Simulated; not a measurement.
# Mg2Pd2, r2SCAN: a self-consistent calculation at fixed positions

Program: an electronic-structure code (development build), plane waves with its own PAW datasets. The cell is strained, with displaced atoms. It was generated, and needn't be a real material.

## Input

Lengths are in Å, energies in eV and positions fractional. Keys for the starting density, mixing and convergence are left out.

```yaml
crystal:
  lattice:
    - [6.371161, 0.066165, -0.010079]
    - [0.033082, 3.140847, -0.001361]
    - [-0.005039, -0.001361, 3.14689]
  atoms:
    - { symbol: Mg, position: [0.02817, 0.005407, 0.953674] }
    - { symbol: Mg, position: [0.49509, 0.969983, 0.917423] }
    - { symbol: Pd, position: [0.250426, 0.490881, 0.498254] }
    - { symbol: Pd, position: [0.771901, 0.523935, 0.515863] }
kpoints:
  mp_grid: { grid: [3, 6, 6], shift: [0.5, 0.5, 0.0] }
magnetization:
  spin_polarized: false
scf:
  occupations: { method: gaussian, width: 0.0862 }
  lower_state_search: "off"
hamiltonian:
  pseudopotentials: { kind: paw }
  xc: r2scan
basis:
  ecutwfc: 500
```

## Result

- Free energy: -17826.8256 eV per cell, -4456.7064 eV per atom (its zero depends on the PAW datasets)
- Energy extrapolated to zero smearing: -17826.8230 eV per cell
- Valence electrons: 56
- k-points at the start of the run: 54
- Spin: not polarised

Electrons near each atom are the smooth valence density's integral over a sphere (radii in Å: Mg 1.40, Pd 1.40). The spheres may overlap, only waves up to 11 Å⁻¹ are summed, and the values aren't ionic charges.

| Atom | Electrons |
|---|---|
| Mg 1 | 9.32 |
| Mg 2 | 9.22 |
| Pd 3 | 17.44 |
| Pd 4 | 17.30 |

Long-wave Fourier components of the smooth valence density, as its integral over the cell times exp(-iG·r), in electrons:

| h k l | d, Å | Re | Im |
|---|---|---|---|
| 1 0 0 | 6.370 | 2.06 | -2.02 |
| 2 0 0 | 3.185 | -9.89 | 1.31 |
| 0 0 1 | 3.147 | -10.9 | 6.83 |
| 0 1 0 | 3.140 | -9.69 | 2.25 |
| 1 1 0 | 2.840 | -3.76 | -2.51 |
| 1 0 -1 | 2.825 | -0.20 | 0.11 |
| 1 0 1 | 2.818 | -1.70 | -2.52 |
| 1 -1 0 | 2.794 | 0.83 | 0.09 |
| 2 1 0 | 2.260 | 28.4 | -3.96 |
| 2 0 -1 | 2.242 | 27.5 | -8.04 |
| 2 0 1 | 2.235 | 27.8 | -0.14 |
| 0 1 -1 | 2.224 | 28.7 | -3.96 |
| 0 1 1 | 2.222 | 27.3 | 3.97 |
| 2 -1 0 | 2.213 | 28.8 | -4.28 |

This state isn't known to be the ground state.
